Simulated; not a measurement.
# H5Sn5Ga5Ca5Cs4Sb4Mn4, PBE: a self-consistent calculation at fixed positions

Program: an electronic-structure code (development build), plane waves with its own PAW datasets. The cell is a stack of two films. It was generated, and needn't be a real material.

## Input

Lengths are in Å, energies in eV and positions fractional. Keys for the starting density, mixing and convergence are left out.

```yaml
crystal:
  lattice:
    - [4.892001, -0.041712, -0.036123]
    - [0.03923, -4.735381, -0.156844]
    - [-0.268011, 1.237325, 38.510124]
  atoms:
    - { symbol: H, position: [0.110814, 0.04571, 0.017614] }
    - { symbol: H, position: [0.103215, 0.557364, 0.109552] }
    - { symbol: H, position: [0.137972, 0.100703, 0.215608] }
    - { symbol: H, position: [0.075749, 0.571509, 0.32151] }
    - { symbol: H, position: [0.09487, 0.08063, 0.425258] }
    - { symbol: Sn, position: [0.547194, 0.10327, 0.08326] }
    - { symbol: Sn, position: [0.54959, 0.600184, 0.185387] }
    - { symbol: Sn, position: [0.574561, 0.095516, 0.283524] }
    - { symbol: Sn, position: [0.573398, 0.527413, 0.38454] }
    - { symbol: Sn, position: [0.583531, 0.071641, 0.485938] }
    - { symbol: Ga, position: [0.748365, 0.063478, 0.01253] }
    - { symbol: Ga, position: [0.760182, 0.572799, 0.120299] }
    - { symbol: Ga, position: [0.735426, 0.043612, 0.218254] }
    - { symbol: Ga, position: [0.725684, 0.597508, 0.321786] }
    - { symbol: Ga, position: [0.75876, 0.079855, 0.425903] }
    - { symbol: Ca, position: [0.157804, 0.58688, 0.050308] }
    - { symbol: Ca, position: [0.081727, 0.024786, 0.149535] }
    - { symbol: Ca, position: [0.121817, 0.589691, 0.252655] }
    - { symbol: Ca, position: [0.115968, 0.051687, 0.352734] }
    - { symbol: Ca, position: [0.15547, 0.583418, 0.458233] }
    - { symbol: Cs, position: [0.010037, 0.116141, 0.549188] }
    - { symbol: Cs, position: [0.989828, 0.123499, 0.792487] }
    - { symbol: Cs, position: [0.492317, 0.562203, 0.721653] }
    - { symbol: Cs, position: [0.46001, 0.615176, 0.955823] }
    - { symbol: Sb, position: [0.939467, 0.156107, 0.6751] }
    - { symbol: Sb, position: [0.01372, 0.155388, 0.922253] }
    - { symbol: Sb, position: [0.523675, 0.608676, 0.58793] }
    - { symbol: Sb, position: [0.475218, 0.61063, 0.829658] }
    - { symbol: Mn, position: [0.473997, 0.173881, 0.63411] }
    - { symbol: Mn, position: [0.46398, 0.089035, 0.869566] }
    - { symbol: Mn, position: [0.991332, 0.674968, 0.635452] }
    - { symbol: Mn, position: [0.97278, 0.629442, 0.874771] }
kpoints:
  mp_grid: { grid: [4, 4, 1], shift: [0.5, 0.5, 0.5] }
magnetization:
  spin_polarized: false
scf:
  occupations: { method: fermi_dirac, width: 0.0132 }
  lower_state_search: "off"
hamiltonian:
  pseudopotentials: { kind: paw }
  xc: pbe
basis:
  ecutwfc: 420
```

## Result

- Free energy: -122410.5529 eV per cell, -3825.3298 eV per atom (its zero depends on the PAW datasets)
- Energy extrapolated to zero smearing: -122410.5393 eV per cell
- Valence electrons: 346
- k-points at the start of the run: 8
- Spin: not polarised

Electrons near each atom are the smooth valence density's integral over a sphere (radii in Å: H 0.66, Sn 1.40, Ga 1.40, Ca 1.40, Cs 1.40, Sb 1.40, Mn 1.40). The spheres may overlap, only waves up to 11 Å⁻¹ are summed, and the values aren't ionic charges.

| Atom | Electrons |
|---|---|
| H 1 | 0.62 |
| H 2 | 0.64 |
| H 3 | 0.59 |
| H 4 | 0.64 |
| H 5 | 0.65 |
| Sn 6 | 12.23 |
| Sn 7 | 12.30 |
| Sn 8 | 12.27 |
| Sn 9 | 12.27 |
| Sn 10 | 12.30 |
| Ga 11 | 11.84 |
| Ga 12 | 12.05 |
| Ga 13 | 12.02 |
| Ga 14 | 12.09 |
| Ga 15 | 12.14 |
| Ca 16 | 8.31 |
| Ca 17 | 8.37 |
| Ca 18 | 8.31 |
| Ca 19 | 8.32 |
| Ca 20 | 8.31 |
| Cs 21 | 6.73 |
| Cs 22 | 6.70 |
| Cs 23 | 6.70 |
| Cs 24 | 6.73 |
| Sb 25 | 13.12 |
| Sb 26 | 13.01 |
| Sb 27 | 13.02 |
| Sb 28 | 13.11 |
| Mn 29 | 13.95 |
| Mn 30 | 13.96 |
| Mn 31 | 13.96 |
| Mn 32 | 13.88 |

Long-wave Fourier components of the smooth valence density, as its integral over the cell times exp(-iG·r), in electrons:

| h k l | d, Å | Re | Im |
|---|---|---|---|
| 0 0 1 | 38.445 | 0.94 | -10.9 |
| 0 0 2 | 19.223 | -5.05 | 0.54 |
| 0 0 3 | 12.815 | 0.94 | 24.6 |
| 0 0 4 | 9.611 | -60.7 | 7.15 |
| 0 0 5 | 7.689 | -3.88 | -53.5 |
| 0 0 6 | 6.408 | 12.2 | 5.69 |
| 0 0 7 | 5.492 | -3.92 | -17.0 |
| 1 0 0 | 4.891 | -23.0 | 47.9 |
| 1 0 -1 | 4.860 | -20.4 | -17.9 |
| 1 0 1 | 4.844 | 38.0 | 8.41 |
| 0 0 8 | 4.806 | 11.4 | 5.63 |
| 1 0 -2 | 4.755 | -1.97 | -2.70 |
| 0 1 -1 | 4.729 | -4.16 | 7.91 |
| 0 1 0 | 4.727 | 11.6 | -6.99 |

This state isn't known to be the ground state.
